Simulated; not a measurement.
# Sn4S4, a composed functional: a self-consistent calculation at fixed positions

Program: an electronic-structure code (development build), plane waves with its own PAW datasets. The cell is a known structure type with other elements put in, at an estimated volume. It was generated, and needn't be a real material.

## Input

Lengths are in Å, energies in eV and positions fractional. Keys for the starting density, mixing and convergence are left out.

```yaml
crystal:
  lattice:
    - [1.934146, 3.350036, 0.0]
    - [-1.934146, 3.350036, 0.0]
    - [0.0, 0.0, 16.451867]
  atoms:
    - { symbol: Sn, position: [0.0, 0.0, 0.075] }
    - { symbol: Sn, position: [0.0, 0.0, 0.925] }
    - { symbol: S, position: [0.3333, 0.3334, 0.65] }
    - { symbol: S, position: [0.3334, 0.3333, 0.35] }
    - { symbol: S, position: [0.6667, 0.6666, 0.15] }
    - { symbol: S, position: [0.6666, 0.6667, 0.85] }
    - { symbol: Sn, position: [0.6667, 0.6666, 0.575] }
    - { symbol: Sn, position: [0.6666, 0.6667, 0.425] }
kpoints:
  mp_grid: { grid: [5, 5, 2], shift: [0.0, 0.0, 0.5] }
magnetization:
  spin_polarized: false
scf:
  occupations: { method: methfessel_paxton, width: 0.0106 }
  lower_state_search: "off"
hamiltonian:
  pseudopotentials: { kind: paw }
  xc: { exchange: { b88: 0.59, rpbe: 0.41 }, correlation: lyp }
basis:
  ecutwfc: 420
```

## Result

- Free energy: -27767.4801 eV per cell, -3470.9350 eV per atom (its zero depends on the PAW datasets)
- Energy extrapolated to zero smearing: -27767.4801 eV per cell
- Valence electrons: 80
- k-points at the start of the run: 15
- Spin: not polarised

Electrons near each atom are the smooth valence density's integral over a sphere (radii in Å: Sn 1.40, S 1.32). The spheres may overlap, only waves up to 11 Å⁻¹ are summed, and the values aren't ionic charges.

| Atom | Electrons |
|---|---|
| Sn 1 | 12.41 |
| Sn 2 | 12.41 |
| S 3 | 5.32 |
| S 4 | 5.32 |
| S 5 | 5.32 |
| S 6 | 5.32 |
| Sn 7 | 12.41 |
| Sn 8 | 12.41 |

Long-wave Fourier components of the smooth valence density, as its integral over the cell times exp(-iG·r), in electrons:

| h k l | d, Å | Re | Im |
|---|---|---|---|
| 0 0 2 | 8.226 | 23.2 | 0.00 |
| 0 0 4 | 4.113 | -24.8 | 0.00 |
| 1 0 0 | 3.350 | 2.60 | 15.4 |
| 0 1 0 | 3.350 | 2.60 | 15.4 |
| 1 1 0 | 3.350 | 2.61 | -15.4 |
| 1 0 1 | 3.283 | 23.4 | -7.28 |
| 1 0 -1 | 3.283 | 23.4 | -7.28 |
| 0 1 1 | 3.283 | 23.4 | -7.28 |
| 0 1 -1 | 3.283 | 23.4 | -7.28 |
| 1 1 1 | 3.283 | 23.4 | 7.28 |
| 1 1 -1 | 3.283 | 23.4 | 7.28 |
| 1 0 2 | 3.103 | 6.66 | 8.56 |
| 1 0 -2 | 3.103 | 6.65 | 8.57 |
| 0 1 2 | 3.103 | 6.65 | 8.57 |

This state isn't known to be the ground state.
